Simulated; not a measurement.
# RbAlF4LaBi2N4I, r2SCAN: a self-consistent calculation at fixed positions

Program: an electronic-structure code (development build), plane waves with its own PAW datasets. The cell is a stack of two films. It was generated, and needn't be a real material.

## Input

Lengths are in Å, energies in eV and positions fractional. Keys for the starting density, mixing and convergence are left out.

```yaml
crystal:
  lattice:
    - [3.727054, 0.015162, -0.009055]
    - [-0.015162, -3.744729, 0.012425]
    - [-0.041043, -0.056319, 16.899347]
  atoms:
    - { symbol: Rb, position: [0.282129, 0.281399, 0.125534] }
    - { symbol: Al, position: [0.83617, 0.825866, 0.287539] }
    - { symbol: F, position: [0.839535, 0.311739, 0.285471] }
    - { symbol: F, position: [0.325747, 0.781339, 0.267184] }
    - { symbol: F, position: [0.813347, 0.775897, 0.052193] }
    - { symbol: F, position: [0.782042, 0.796623, 0.18215] }
    - { symbol: La, position: [0.775249, 0.216943, 0.600992] }
    - { symbol: Bi, position: [0.274081, 0.714939, 0.42387] }
    - { symbol: Bi, position: [0.305469, 0.703233, 0.745231] }
    - { symbol: "N", position: [0.757334, 0.706614, 0.493799] }
    - { symbol: "N", position: [0.244883, 0.179241, 0.496177] }
    - { symbol: "N", position: [0.832862, 0.705971, 0.689516] }
    - { symbol: "N", position: [0.248468, 0.224813, 0.686028] }
    - { symbol: I, position: [0.733878, 0.234127, 0.899796] }
kpoints:
  mp_grid: { grid: [5, 5, 1], shift: [0.5, 0.0, 0.0] }
magnetization:
  spin_polarized: false
scf:
  occupations: { method: fermi_dirac }
  lower_state_search: "off"
hamiltonian:
  pseudopotentials: { kind: paw }
  xc: r2scan
basis:
  ecutwfc: 500
```

## Result

- Free energy: -47210.9330 eV per cell, -3372.2095 eV per atom (its zero depends on the PAW datasets)
- Energy extrapolated to zero smearing: -47210.8038 eV per cell
- Valence electrons: 118
- k-points at the start of the run: 13
- Spin: not polarised

Electrons near each atom are the smooth valence density's integral over a sphere (radii in Å: Rb 1.40, Al 1.40, F 0.96, La 1.40, Bi 1.40, N 1.02, I 1.40). The spheres may overlap, only waves up to 11 Å⁻¹ are summed, and the values aren't ionic charges.

| Atom | Electrons |
|---|---|
| Rb 1 | 7.48 |
| Al 2 | 3.49 |
| F 3 | 6.80 |
| F 4 | 6.82 |
| F 5 | 6.62 |
| F 6 | 6.81 |
| La 7 | 8.48 |
| Bi 8 | 13.06 |
| Bi 9 | 13.19 |
| N 10 | 4.73 |
| N 11 | 4.73 |
| N 12 | 5.00 |
| N 13 | 4.98 |
| I 14 | 14.90 |

Long-wave Fourier components of the smooth valence density, as its integral over the cell times exp(-iG·r), in electrons:

| h k l | d, Å | Re | Im |
|---|---|---|---|
| 0 0 1 | 16.899 | -9.36 | 1.64 |
| 0 0 2 | 8.450 | -9.12 | -1.99 |
| 0 0 3 | 5.633 | -3.55 | -3.20 |
| 0 0 4 | 4.225 | 4.71 | 16.3 |
| 0 1 0 | 3.745 | -1.36 | 9.00 |
| 1 0 0 | 3.727 | 0.76 | 5.21 |
| 0 1 1 | 3.661 | 12.9 | -9.90 |
| 0 1 -1 | 3.651 | -7.50 | -7.32 |
| 1 0 -1 | 3.643 | 1.35 | 20.0 |
| 1 0 1 | 3.636 | -1.16 | 14.4 |
| 0 1 2 | 3.432 | 6.01 | -11.1 |
| 1 0 -2 | 3.416 | -0.44 | 13.5 |
| 0 1 -2 | 3.415 | 0.56 | -5.79 |
| 1 0 2 | 3.404 | 3.64 | 4.65 |

This state isn't known to be the ground state.
